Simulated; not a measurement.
# P2Ba3O8, PBE: a self-consistent calculation at fixed positions

Program: an electronic-structure code (development build), plane waves with its own PAW datasets. The cell matches entry 1544726 of the Crystallography Open Database, at 1.033 times its volume per atom.

## Input

Lengths are in Å, energies in eV and positions fractional. Keys for the starting density, mixing and convergence are left out.

```yaml
crystal:
  lattice:
    - [5.66487, 0.0, 0.0]
    - [-2.832435, 4.905928, 0.0]
    - [-2.832435, 1.635309, 7.076285]
  atoms:
    - { symbol: P, position: [0.4075, 0.5925, 0.2225] }
    - { symbol: P, position: [0.5925, 0.4075, 0.7775] }
    - { symbol: Ba, position: [0.0, 0.0, 0.0] }
    - { symbol: Ba, position: [0.2086, 0.7914, 0.6258] }
    - { symbol: Ba, position: [0.7914, 0.2086, 0.3742] }
    - { symbol: O, position: [0.3341, 0.6659, 0.0023] }
    - { symbol: O, position: [0.6659, 0.3341, 0.9977] }
    - { symbol: O, position: [0.2822, 0.7178, 0.2972] }
    - { symbol: O, position: [0.2822, 0.2672, 0.2972] }
    - { symbol: O, position: [0.7328, 0.7178, 0.2972] }
    - { symbol: O, position: [0.7178, 0.2822, 0.7028] }
    - { symbol: O, position: [0.2672, 0.2822, 0.7028] }
    - { symbol: O, position: [0.7178, 0.7328, 0.7028] }
kpoints:
  mp_grid: { grid: [4, 4, 3], shift: [0.0, 0.0, 0.5] }
magnetization:
  spin_polarized: false
scf:
  occupations: { method: fermi_dirac }
  lower_state_search: "off"
hamiltonian:
  pseudopotentials: { kind: paw }
  xc: pbe
basis:
  ecutwfc: 420
```

## Result

- Free energy: -23917.0715 eV per cell, -1839.7747 eV per atom (its zero depends on the PAW datasets)
- Energy extrapolated to zero smearing: -23917.0715 eV per cell
- Valence electrons: 88
- k-points at the start of the run: 17
- Spin: not polarised

Electrons near each atom are the smooth valence density's integral over a sphere (radii in Å: P 1.39, Ba 1.40, O 0.95). The spheres may overlap, only waves up to 11 Å⁻¹ are summed, and the values aren't ionic charges.

| Atom | Electrons |
|---|---|
| P 1 | 9.35 |
| P 2 | 9.35 |
| Ba 3 | 7.36 |
| Ba 4 | 7.36 |
| Ba 5 | 7.36 |
| O 6 | 5.85 |
| O 7 | 5.85 |
| O 8 | 5.86 |
| O 9 | 5.86 |
| O 10 | 5.86 |
| O 11 | 5.86 |
| O 12 | 5.86 |
| O 13 | 5.86 |

Long-wave Fourier components of the smooth valence density, as its integral over the cell times exp(-iG·r), in electrons:

| h k l | d, Å | Re | Im |
|---|---|---|---|
| 0 0 1 | 7.076 | -0.36 | 0.00 |
| 0 1 0 | 4.780 | -6.79 | 0.00 |
| 1 0 0 | 4.780 | -6.79 | 0.00 |
| 1 -1 -1 | 4.780 | -6.79 | 0.00 |
| 0 1 1 | 4.453 | 4.26 | 0.00 |
| 1 0 -1 | 4.453 | 4.26 | 0.00 |
| 1 -1 0 | 4.453 | 4.26 | 0.00 |
| 0 1 -1 | 3.603 | -6.60 | 0.00 |
| 1 -1 -2 | 3.603 | -6.60 | 0.00 |
| 1 0 1 | 3.603 | -6.60 | 0.00 |
| 0 0 2 | 3.538 | -14.2 | 0.00 |
| 0 1 2 | 3.210 | 9.03 | 0.00 |
| 1 0 -2 | 3.210 | 9.03 | 0.00 |
| 1 -1 1 | 3.210 | 9.03 | 0.00 |

This state isn't known to be the ground state.
